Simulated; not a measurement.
# P4C2Si2, r2SCAN: a self-consistent calculation at fixed positions

Program: an electronic-structure code (development build), plane waves with its own PAW datasets. The cell is a known structure type with other elements put in, at an estimated volume, with no exact symmetry. It was generated, and needn't be a real material.

## Input

Lengths are in Å, energies in eV and positions fractional. Keys for the starting density, mixing and convergence are left out.

```yaml
crystal:
  lattice:
    - [0.06774951, 5.58344455, -0.04999878]
    - [5.56710957, 0.06774951, -0.0081225]
    - [2.82459522, 2.8697099, -4.97537967]
  atoms:
    - { symbol: P, position: [0.436894, 0.42036, 0.659666] }
    - { symbol: P, position: [0.642026, 0.083402, 0.243165] }
    - { symbol: P, position: [0.870264, 0.907794, 0.737044] }
    - { symbol: P, position: [0.178981, 0.598555, 0.25689] }
    - { symbol: C, position: [0.535416, 0.526689, 0.963646] }
    - { symbol: C, position: [0.264937, 0.749948, 0.488563] }
    - { symbol: Si, position: [0.989388, 0.991836, 0.99098] }
    - { symbol: Si, position: [0.788177, 0.234762, 0.509304] }
kpoints:
  mp_grid: { grid: [4, 4, 4], shift: [0.0, 0.5, 0.0] }
magnetization:
  spin_polarized: false
scf:
  occupations: { method: methfessel_paxton, width: 0.0857 }
  lower_state_search: "off"
hamiltonian:
  pseudopotentials: { kind: paw }
  xc: r2scan
basis:
  ecutwfc: 500
```

## Result

- Free energy: -4807.6904 eV per cell, -600.9613 eV per atom (its zero depends on the PAW datasets)
- Energy extrapolated to zero smearing: -4807.6897 eV per cell
- Valence electrons: 36
- k-points at the start of the run: 32
- Spin: not polarised

Electrons near each atom are the smooth valence density's integral over a sphere (radii in Å: P 1.39, C 1.06, Si 1.40). The spheres may overlap, only waves up to 11 Å⁻¹ are summed, and the values aren't ionic charges.

| Atom | Electrons |
|---|---|
| P 1 | 4.40 |
| P 2 | 4.48 |
| P 3 | 4.84 |
| P 4 | 4.36 |
| C 5 | 3.18 |
| C 6 | 3.31 |
| Si 7 | 3.44 |
| Si 8 | 3.83 |

Long-wave Fourier components of the smooth valence density, as its integral over the cell times exp(-iG·r), in electrons:

| h k l | d, Å | Re | Im |
|---|---|---|---|
| 0 0 1 | 4.946 | -2.16 | 0.31 |
| 1 0 1 | 4.899 | -1.95 | 2.27 |
| 0 1 1 | 4.856 | 0.67 | -0.09 |
| 0 1 0 | 4.845 | -0.44 | 1.88 |
| 1 0 0 | 4.824 | -1.90 | 0.81 |
| 1 1 1 | 3.990 | -0.17 | 0.87 |
| 1 -1 0 | 3.894 | 0.55 | 3.32 |
| 1 1 2 | 3.128 | 7.63 | -7.02 |
| 1 1 0 | 3.083 | 8.16 | 5.83 |
| 1 -1 1 | 3.075 | 6.65 | 6.57 |
| 1 -1 -1 | 3.044 | 4.14 | -7.66 |
| 1 0 2 | 2.861 | -1.03 | -1.10 |
| 0 1 2 | 2.840 | -2.91 | 0.79 |
| 0 1 -1 | 2.834 | -0.61 | -0.29 |

This state isn't known to be the ground state.
